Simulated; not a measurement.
# Pb2I3Se, r2SCAN: a self-consistent calculation at fixed positions

Program: an electronic-structure code (development build), plane waves with its own PAW datasets. The cell is a crystal's, with a point defect. It was generated, and needn't be a real material.

## Input

Lengths are in Å, energies in eV and positions fractional. Keys for the starting density, mixing and convergence are left out.

```yaml
crystal:
  lattice:
    - [4.425521, 0.000851, -0.001169]
    - [-2.212024, 3.833782, 0.000937]
    - [-2.216095, 1.278889, 13.571844]
  atoms:
    - { symbol: Pb, position: [0.981943, 0.981595, 0.996185] }
    - { symbol: Pb, position: [0.502786, 0.494598, 0.500187] }
    - { symbol: I, position: [0.124819, 0.882013, 0.371632] }
    - { symbol: Se, position: [0.869525, 0.12866, 0.626711] }
    - { symbol: I, position: [0.296177, 0.732222, 0.866394] }
    - { symbol: I, position: [0.735158, 0.296058, 0.137344] }
kpoints:
  mp_grid: { grid: [5, 5, 2], shift: [0.0, 0.0, 0.5] }
magnetization:
  spin_polarized: false
scf:
  occupations: { method: fermi_dirac }
  lower_state_search: "off"
hamiltonian:
  pseudopotentials: { kind: paw }
  xc: r2scan
basis:
  ecutwfc: 500
```

## Result

- Free energy: -51906.6592 eV per cell, -8651.1099 eV per atom (its zero depends on the PAW datasets)
- Energy extrapolated to zero smearing: -51906.6037 eV per cell
- Valence electrons: 95
- k-points at the start of the run: 25
- Spin: not polarised

Electrons near each atom are the smooth valence density's integral over a sphere (radii in Å: Pb 1.40, I 1.40, Se 1.40). The spheres may overlap, only waves up to 11 Å⁻¹ are summed, and the values aren't ionic charges.

| Atom | Electrons |
|---|---|
| Pb 1 | 11.88 |
| Pb 2 | 11.84 |
| I 3 | 15.11 |
| Se 4 | 14.77 |
| I 5 | 15.11 |
| I 6 | 15.10 |

Long-wave Fourier components of the smooth valence density, as its integral over the cell times exp(-iG·r), in electrons:

| h k l | d, Å | Re | Im |
|---|---|---|---|
| 0 0 1 | 13.571 | -0.64 | -0.61 |
| 0 0 2 | 6.786 | 19.0 | 0.93 |
| 0 0 3 | 4.524 | -2.41 | 1.94 |
| 0 1 0 | 3.817 | 12.6 | 0.30 |
| 1 0 0 | 3.817 | 12.4 | 2.19 |
| 1 -1 -1 | 3.816 | 9.92 | 0.76 |
| 0 1 1 | 3.768 | -2.57 | 3.99 |
| 1 0 -1 | 3.768 | -1.78 | 2.08 |
| 1 -1 0 | 3.766 | -4.25 | 0.11 |
| 0 1 -1 | 3.588 | 7.76 | 0.91 |
| 1 -1 -2 | 3.587 | 5.37 | -1.67 |
| 1 0 1 | 3.587 | 7.82 | -1.11 |
| 0 1 2 | 3.469 | -38.1 | 3.56 |
| 1 0 -2 | 3.469 | -38.6 | 2.51 |

This state isn't known to be the ground state.
